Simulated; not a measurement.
# Lu2Al2Ge2H2, a composed functional: a self-consistent calculation at fixed positions

Program: an electronic-structure code (development build), plane waves with its own PAW datasets. The cell is a known structure type with other elements put in, at an estimated volume. It was generated, and needn't be a real material.

## Input

Lengths are in Å, energies in eV and positions fractional. Keys for the starting density, mixing and convergence are left out.

```yaml
crystal:
  lattice:
    - [4.016679, 0.0, 0.0]
    - [0.0, 4.016679, 0.0]
    - [0.0, 0.0, 7.79299]
  atoms:
    - { symbol: Lu, position: [0.25, 0.25, 0.15473] }
    - { symbol: Lu, position: [0.75, 0.75, 0.84527] }
    - { symbol: Al, position: [0.75, 0.25, 0.5] }
    - { symbol: Al, position: [0.25, 0.75, 0.5] }
    - { symbol: Ge, position: [0.25, 0.25, 0.65441] }
    - { symbol: Ge, position: [0.75, 0.75, 0.34559] }
    - { symbol: H, position: [0.75, 0.25, 0.0] }
    - { symbol: H, position: [0.25, 0.75, 0.0] }
kpoints:
  mp_grid: { grid: [3, 3, 1], shift: [0, 0, 0] }
magnetization:
  spin_polarized: false
scf:
  occupations: { method: methfessel_paxton, width: 0.1791 }
hamiltonian:
  pseudopotentials: { kind: paw }
  xc:
    exchange: pbe
    correlation: pbe
    exx: { coeff: 0.177, omega: 0.271 }
basis:
  ecutwfc: 420
```

## Result

The hybrid ran on the mesh above. Its free energy and density were then corrected to a 5×5×3 mesh, by adding the change that a PBE run showed between the two meshes.

- Free energy: -39164.2294 eV per cell, -4895.5287 eV per atom (its zero depends on the PAW datasets)
- Valence electrons: 86
- k-points at the start of the run: 3
- Spin: not polarised

Electrons near each atom are the smooth valence density's integral over a sphere (radii in Å: Lu 1.40, Al 1.40, Ge 1.40, H 0.66). The spheres may overlap, only waves up to 11 Å⁻¹ are summed, and the values aren't ionic charges.

| Atom | Electrons |
|---|---|
| Lu 1 | 22.70 |
| Lu 2 | 22.70 |
| Al 3 | 2.65 |
| Al 4 | 2.65 |
| Ge 5 | 13.48 |
| Ge 6 | 13.48 |
| H 7 | 0.66 |
| H 8 | 0.66 |

Long-wave Fourier components of the smooth valence density, as its integral over the cell times exp(-iG·r), in electrons:

| h k l | d, Å | Re | Im |
|---|---|---|---|
| 0 0 1 | 7.793 | 8.51 | 0.00 |
| 0 0 2 | 3.897 | -18.3 | 0.00 |
| 0 1 1 | 3.570 | -13.3 | 0.00 |
| 0 1 -1 | 3.570 | 13.3 | 0.00 |
| 1 0 1 | 3.570 | -13.3 | 0.00 |
| 1 0 -1 | 3.570 | 13.3 | 0.00 |
| 1 1 0 | 2.840 | -49.9 | 0.00 |
| 1 -1 0 | 2.840 | 49.9 | 0.00 |
| 0 1 2 | 2.797 | -47.9 | 0.00 |
| 0 1 -2 | 2.797 | 47.9 | 0.00 |
| 1 0 2 | 2.797 | -47.9 | 0.00 |
| 1 0 -2 | 2.797 | 47.9 | 0.00 |
| 1 1 1 | 2.668 | -6.92 | 0.00 |
| 1 1 -1 | 2.668 | -6.92 | 0.00 |

This state isn't known to be the ground state.
